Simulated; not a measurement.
# Pd40, a composed functional: a self-consistent calculation at fixed positions

Program: an electronic-structure code (development build), plane waves with its own PAW datasets. The cell is a slab in vacuum. It was generated, and needn't be a real material.

## Input

Lengths are in Å, energies in eV and positions fractional. Keys for the starting density, mixing and convergence are left out.

```yaml
crystal:
  lattice:
    - [3.894999, 0.0, 0.0]
    - [0.008203, 3.920254, 0.0]
    - [0.0, 0.0, 53.827957]
  atoms:
    - { symbol: Pd, position: [0.857669, 0.90151, 0.056105] }
    - { symbol: Pd, position: [0.371032, 0.357185, 0.128348] }
    - { symbol: Pd, position: [0.891743, 0.854272, 0.202704] }
    - { symbol: Pd, position: [0.395124, 0.366858, 0.277475] }
    - { symbol: Pd, position: [0.910315, 0.853114, 0.34929] }
    - { symbol: Pd, position: [0.410222, 0.333617, 0.424317] }
    - { symbol: Pd, position: [0.914346, 0.822563, 0.497402] }
    - { symbol: Pd, position: [0.428355, 0.3194, 0.571614] }
    - { symbol: Pd, position: [0.934645, 0.816569, 0.644958] }
    - { symbol: Pd, position: [0.40922, 0.312945, 0.718117] }
    - { symbol: Pd, position: [0.871281, 0.37256, 0.016708] }
    - { symbol: Pd, position: [0.373171, 0.868673, 0.092717] }
    - { symbol: Pd, position: [0.881604, 0.356301, 0.166367] }
    - { symbol: Pd, position: [0.392679, 0.874919, 0.238329] }
    - { symbol: Pd, position: [0.888541, 0.354418, 0.313222] }
    - { symbol: Pd, position: [0.389284, 0.826552, 0.387347] }
    - { symbol: Pd, position: [0.910736, 0.298045, 0.461319] }
    - { symbol: Pd, position: [0.41608, 0.809447, 0.535846] }
    - { symbol: Pd, position: [0.901461, 0.342694, 0.607775] }
    - { symbol: Pd, position: [0.452502, 0.80051, 0.680897] }
    - { symbol: Pd, position: [0.374874, 0.864436, 0.018364] }
    - { symbol: Pd, position: [0.888142, 0.365399, 0.091147] }
    - { symbol: Pd, position: [0.384098, 0.856874, 0.166155] }
    - { symbol: Pd, position: [0.888242, 0.368733, 0.239459] }
    - { symbol: Pd, position: [0.402418, 0.860299, 0.31452] }
    - { symbol: Pd, position: [0.87779, 0.367674, 0.386808] }
    - { symbol: Pd, position: [0.413829, 0.857459, 0.461162] }
    - { symbol: Pd, position: [0.904249, 0.322794, 0.53386] }
    - { symbol: Pd, position: [0.43197, 0.823041, 0.609822] }
    - { symbol: Pd, position: [0.901875, 0.323198, 0.681631] }
    - { symbol: Pd, position: [0.403446, 0.384281, 0.055177] }
    - { symbol: Pd, position: [0.893166, 0.83386, 0.12953] }
    - { symbol: Pd, position: [0.391786, 0.343051, 0.201242] }
    - { symbol: Pd, position: [0.903757, 0.825529, 0.276419] }
    - { symbol: Pd, position: [0.388721, 0.329994, 0.349681] }
    - { symbol: Pd, position: [0.882528, 0.851722, 0.426665] }
    - { symbol: Pd, position: [0.424912, 0.323345, 0.498385] }
    - { symbol: Pd, position: [0.90251, 0.839535, 0.572192] }
    - { symbol: Pd, position: [0.413272, 0.301151, 0.644613] }
    - { symbol: Pd, position: [0.926688, 0.793217, 0.719313] }
kpoints:
  mp_grid: { grid: [5, 5, 1], shift: [0.0, 0.0, 0.0] }
magnetization:
  spin_polarized: false
scf:
  occupations: { method: fermi_dirac }
  lower_state_search: "off"
hamiltonian:
  pseudopotentials: { kind: paw }
  xc: { exchange: r2scan, correlation: pbesol }
basis:
  ecutwfc: 500
```

## Result

- Free energy: -279757.5245 eV per cell, -6993.9381 eV per atom (its zero depends on the PAW datasets)
- Energy extrapolated to zero smearing: -279756.3295 eV per cell
- Valence electrons: 720
- k-points at the start of the run: 13
- Spin: not polarised

Electrons near each atom are the smooth valence density's integral over a sphere (radii in Å: Pd 1.40). The spheres may overlap, only waves up to 11 Å⁻¹ are summed, and the values aren't ionic charges.

| Atom | Electrons |
|---|---|
| Pd 1 | 17.34 |
| Pd 2 | 17.34 |
| Pd 3 | 17.37 |
| Pd 4 | 17.34 |
| Pd 5 | 17.37 |
| Pd 6 | 17.35 |
| Pd 7 | 17.36 |
| Pd 8 | 17.35 |
| Pd 9 | 17.38 |
| Pd 10 | 17.19 |
| Pd 11 | 17.15 |
| Pd 12 | 17.36 |
| Pd 13 | 17.37 |
| Pd 14 | 17.33 |
| Pd 15 | 17.38 |
| Pd 16 | 17.31 |
| Pd 17 | 17.42 |
| Pd 18 | 17.34 |
| Pd 19 | 17.38 |
| Pd 20 | 17.35 |
| Pd 21 | 17.18 |
| Pd 22 | 17.37 |
| Pd 23 | 17.37 |
| Pd 24 | 17.33 |
| Pd 25 | 17.38 |
| Pd 26 | 17.32 |
| Pd 27 | 17.42 |
| Pd 28 | 17.35 |
| Pd 29 | 17.38 |
| Pd 30 | 17.35 |
| Pd 31 | 17.34 |
| Pd 32 | 17.35 |
| Pd 33 | 17.38 |
| Pd 34 | 17.34 |
| Pd 35 | 17.37 |
| Pd 36 | 17.38 |
| Pd 37 | 17.36 |
| Pd 38 | 17.35 |
| Pd 39 | 17.38 |
| Pd 40 | 17.17 |

Long-wave Fourier components of the smooth valence density, as its integral over the cell times exp(-iG·r), in electrons:

| h k l | d, Å | Re | Im |
|---|---|---|---|
| 0 0 1 | 53.828 | -155 | -167 |
| 0 0 2 | 26.914 | 13.1 | -156 |
| 0 0 3 | 17.943 | 50.3 | -38.3 |
| 0 0 4 | 13.457 | -13.1 | -1.23 |
| 0 0 5 | 10.766 | -29.2 | -43.9 |
| 0 0 6 | 8.971 | 16.7 | -46.5 |
| 0 0 7 | 7.690 | 17.2 | -16.1 |
| 0 0 8 | 6.729 | -15.2 | 0.25 |
| 0 0 9 | 5.981 | -9.27 | -26.2 |
| 0 0 10 | 5.383 | 12.4 | -28.5 |
| 0 0 11 | 4.894 | 14.8 | -1.78 |
| 0 0 12 | 4.486 | -9.92 | -7.25 |
| 0 0 13 | 4.141 | -5.19 | -25.7 |
| 0 1 0 | 3.920 | -1.04 | 0.02 |

This state isn't known to be the ground state.
